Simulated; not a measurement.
# Ti2O4, r2SCAN with spin-orbit coupling: a self-consistent calculation at fixed positions

Program: an electronic-structure code (development build), plane waves with its own PAW datasets. The cell is strained, with displaced atoms. It was generated, and needn't be a real material.

## Input

Lengths are in Å, energies in eV and positions fractional. Keys for the starting density, mixing and convergence are left out.

```yaml
crystal:
  lattice:
    - [-1.90587612, 1.88046429, 4.75034894]
    - [1.81965782, -1.81166491, 4.68873308]
    - [1.90882964, 1.81461843, -4.72300281]
  atoms:
    - { symbol: Ti, position: [0.03727685, 0.99205479, 0.01493069], spin: 1, spin_axis: [0.35298, 0.33556, -0.87338] }
    - { symbol: Ti, position: [0.76061887, 0.23572858, 0.49676066], spin: 1, spin_axis: [0.35298, 0.33556, -0.87338] }
    - { symbol: O, position: [0.17726856, 0.18324372, 0.01985506] }
    - { symbol: O, position: [0.92399534, 0.42805171, 0.47966318] }
    - { symbol: O, position: [0.57900505, 0.07618394, 0.50313362] }
    - { symbol: O, position: [0.80340958, 0.81166882, 0.97558454] }
kpoints:
  mp_grid: { grid: [5, 5, 7], shift: [0.5, 0.5, 0.5] }
magnetization:
  noncollinear: true
  spin_orbit: true
scf:
  occupations: { method: gaussian, width: 0.0119 }
hamiltonian:
  pseudopotentials: { kind: paw_fr }
  xc: r2scan
basis:
  ecutwfc: 500
```

## Result

- Free energy: -7285.1454 eV per cell, -1214.1909 eV per atom (its zero depends on the PAW datasets)
- Energy extrapolated to zero smearing: -7285.1454 eV per cell
- Valence electrons: 48
- k-points at the start of the run: 175
- Spin: spinor wavefunctions, with every site's spin moment under 0.01 μB

Electrons near each atom are the smooth valence density's integral over a sphere (radii in Å: Ti 1.40, O 0.95). The spheres may overlap, only waves up to 11 Å⁻¹ are summed, and the values aren't ionic charges.

| Atom | Electrons |
|---|---|
| Ti 1 | 13.64 |
| Ti 2 | 13.06 |
| O 3 | 6.14 |
| O 4 | 5.90 |
| O 5 | 6.04 |
| O 6 | 5.89 |

Long-wave Fourier components of the smooth valence density, as its integral over the cell times exp(-iG·r), in electrons:

| h k l | d, Å | Re | Im |
|---|---|---|---|
| 1 1 -1 | 4.719 | 0.51 | -1.76 |
| 1 0 -1 | 3.489 | 12.0 | -12.7 |
| 1 0 0 | 3.458 | 12.0 | 10.9 |
| 0 1 0 | 3.446 | 12.3 | -11.7 |
| 0 1 -1 | 3.423 | 12.6 | 12.7 |
| 0 0 1 | 2.627 | -0.06 | -1.06 |
| 1 -1 0 | 2.622 | -0.18 | -0.47 |
| 2 1 -2 | 2.426 | -2.43 | -3.70 |
| 2 1 -1 | 2.413 | -1.56 | -1.19 |
| 1 2 -1 | 2.383 | -2.77 | -2.43 |
| 1 2 -2 | 2.378 | -0.26 | 1.20 |
| 2 2 -2 | 2.359 | 7.77 | -1.07 |
| 2 0 -1 | 2.315 | 2.03 | -3.13 |
| 1 1 -2 | 2.297 | 2.88 | 0.41 |

This state isn't known to be the ground state.
